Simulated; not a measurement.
# Ni6Tl6B2, r2SCAN: a self-consistent calculation at fixed positions

Program: an electronic-structure code (development build), plane waves with its own PAW datasets. The cell is a known structure type with other elements put in, then strained and with its atoms displaced. It was generated, and needn't be a real material.

## Input

Lengths are in Å, energies in eV and positions fractional. Keys for the starting density, mixing and convergence are left out.

```yaml
crystal:
  lattice:
    - [5.077162, 0.000406, -0.00069]
    - [0.000723, 9.009179, -0.021375]
    - [-0.883187, -0.014666, 6.188407]
  atoms:
    - { symbol: Ni, position: [0.686542, 0.251695, 0.44502] }
    - { symbol: Ni, position: [0.334644, 0.750198, 0.559224] }
    - { symbol: Tl, position: [0.734347, 0.555908, 0.321856] }
    - { symbol: Tl, position: [0.275221, 0.058937, 0.673136] }
    - { symbol: Tl, position: [0.275283, 0.445498, 0.659922] }
    - { symbol: Tl, position: [0.737285, 0.942351, 0.3251] }
    - { symbol: B, position: [0.392134, 0.250302, 0.243713] }
    - { symbol: B, position: [0.598313, 0.755201, 0.756958] }
    - { symbol: Ni, position: [0.24994, 0.089137, 0.184522] }
    - { symbol: Ni, position: [0.764647, 0.578758, 0.834673] }
    - { symbol: Ni, position: [0.753914, 0.916043, 0.82767] }
    - { symbol: Ni, position: [0.242797, 0.41617, 0.173558] }
    - { symbol: Tl, position: [0.814805, 0.25691, 0.97612] }
    - { symbol: Tl, position: [0.180083, 0.744405, 0.023966] }
kpoints:
  mp_grid: { grid: [4, 2, 3], shift: [0.5, 0.5, 0.0] }
magnetization:
  spin_polarized: false
scf:
  occupations: { method: gaussian, width: 0.1711 }
  lower_state_search: "off"
hamiltonian:
  pseudopotentials: { kind: paw }
  xc: r2scan
basis:
  ecutwfc: 500
```

## Result

- Free energy: -104127.4995 eV per cell, -7437.6785 eV per atom (its zero depends on the PAW datasets)
- Energy extrapolated to zero smearing: -104127.4368 eV per cell
- Valence electrons: 192
- k-points at the start of the run: 12
- Spin: not polarised

Electrons near each atom are the smooth valence density's integral over a sphere (radii in Å: Ni 1.38, Tl 1.40, B 1.15). The spheres may overlap, only waves up to 11 Å⁻¹ are summed, and the values aren't ionic charges.

| Atom | Electrons |
|---|---|
| Ni 1 | 17.52 |
| Ni 2 | 17.67 |
| Tl 3 | 11.26 |
| Tl 4 | 11.24 |
| Tl 5 | 11.25 |
| Tl 6 | 11.24 |
| B 7 | 3.92 |
| B 8 | 3.81 |
| Ni 9 | 17.76 |
| Ni 10 | 17.57 |
| Ni 11 | 17.72 |
| Ni 12 | 17.71 |
| Tl 13 | 11.27 |
| Tl 14 | 11.27 |

Long-wave Fourier components of the smooth valence density, as its integral over the cell times exp(-iG·r), in electrons:

| h k l | d, Å | Re | Im |
|---|---|---|---|
| 0 1 0 | 9.009 | -1.76 | -0.96 |
| 0 0 1 | 6.188 | 0.59 | -1.22 |
| 0 1 -1 | 5.112 | 27.8 | 0.59 |
| 0 1 1 | 5.090 | -31.2 | 1.55 |
| 1 0 0 | 5.026 | -12.3 | 1.12 |
| 0 2 0 | 4.505 | 4.98 | 0.48 |
| 1 -1 0 | 4.390 | 0.50 | 0.61 |
| 1 1 0 | 4.388 | -3.86 | -0.76 |
| 1 0 -1 | 4.203 | 41.7 | 2.83 |
| 1 1 -1 | 3.813 | -25.5 | 0.46 |
| 1 -1 -1 | 3.805 | 23.2 | -0.15 |
| 1 0 1 | 3.656 | 3.62 | 0.72 |
| 0 2 -1 | 3.650 | 13.8 | -0.51 |
| 0 2 1 | 3.634 | 11.6 | 0.13 |

This state isn't known to be the ground state.
